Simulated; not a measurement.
# LaGa3, r2SCAN: a self-consistent calculation at fixed positions

Program: an electronic-structure code (development build), plane waves with its own PAW datasets. The cell is a known structure type with other elements put in, then strained and with its atoms displaced. It was generated, and needn't be a real material.

## Input

Lengths are in Å, energies in eV and positions fractional. Keys for the starting density, mixing and convergence are left out.

```yaml
crystal:
  lattice:
    - [4.40043, -0.027452, 0.041105]
    - [-0.027452, 4.273648, 0.044808]
    - [0.041105, 0.044808, 4.303167]
  atoms:
    - { symbol: La, position: [0.995939, 0.005654, 0.015456] }
    - { symbol: Ga, position: [0.974543, 0.502634, 0.508903] }
    - { symbol: Ga, position: [0.494994, 0.989531, 0.525578] }
    - { symbol: Ga, position: [0.499191, 0.467938, 0.994007] }
kpoints:
  mp_grid: { grid: [4, 4, 4], shift: [0.5, 0.0, 0.0] }
magnetization:
  spin_polarized: false
scf:
  occupations: { method: fermi_dirac }
  lower_state_search: "off"
hamiltonian:
  pseudopotentials: { kind: paw }
  xc: r2scan
basis:
  ecutwfc: 500
```

## Result

- Free energy: -17637.1687 eV per cell, -4409.2922 eV per atom (its zero depends on the PAW datasets)
- Energy extrapolated to zero smearing: -17637.1433 eV per cell
- Valence electrons: 50
- k-points at the start of the run: 32
- Spin: not polarised

Electrons near each atom are the smooth valence density's integral over a sphere (radii in Å: La 1.40, Ga 1.40). The spheres may overlap, only waves up to 11 Å⁻¹ are summed, and the values aren't ionic charges.

| Atom | Electrons |
|---|---|
| La 1 | 8.40 |
| Ga 2 | 12.00 |
| Ga 3 | 11.99 |
| Ga 4 | 12.00 |

Long-wave Fourier components of the smooth valence density, as its integral over the cell times exp(-iG·r), in electrons:

| h k l | d, Å | Re | Im |
|---|---|---|---|
| 1 0 0 | 4.400 | -4.23 | 1.48 |
| 0 0 1 | 4.302 | -4.05 | 2.07 |
| 0 1 0 | 4.273 | -3.99 | -1.49 |
| 1 0 1 | 3.106 | -5.10 | -2.85 |
| 1 -1 0 | 3.085 | -5.13 | -2.85 |
| 0 1 1 | 3.064 | -4.88 | -2.51 |
| 1 0 -1 | 3.047 | -5.11 | 0.58 |
| 1 1 0 | 3.046 | -5.18 | -0.36 |
| 0 1 -1 | 3.000 | -4.84 | -2.95 |
| 1 1 1 | 2.519 | 26.9 | 1.89 |
| 1 -1 -1 | 2.509 | 26.6 | 1.43 |
| 1 -1 1 | 2.505 | 26.8 | -1.99 |
| 1 1 -1 | 2.453 | 26.1 | 5.21 |
| 2 0 0 | 2.200 | 23.8 | 3.01 |

This state isn't known to be the ground state.
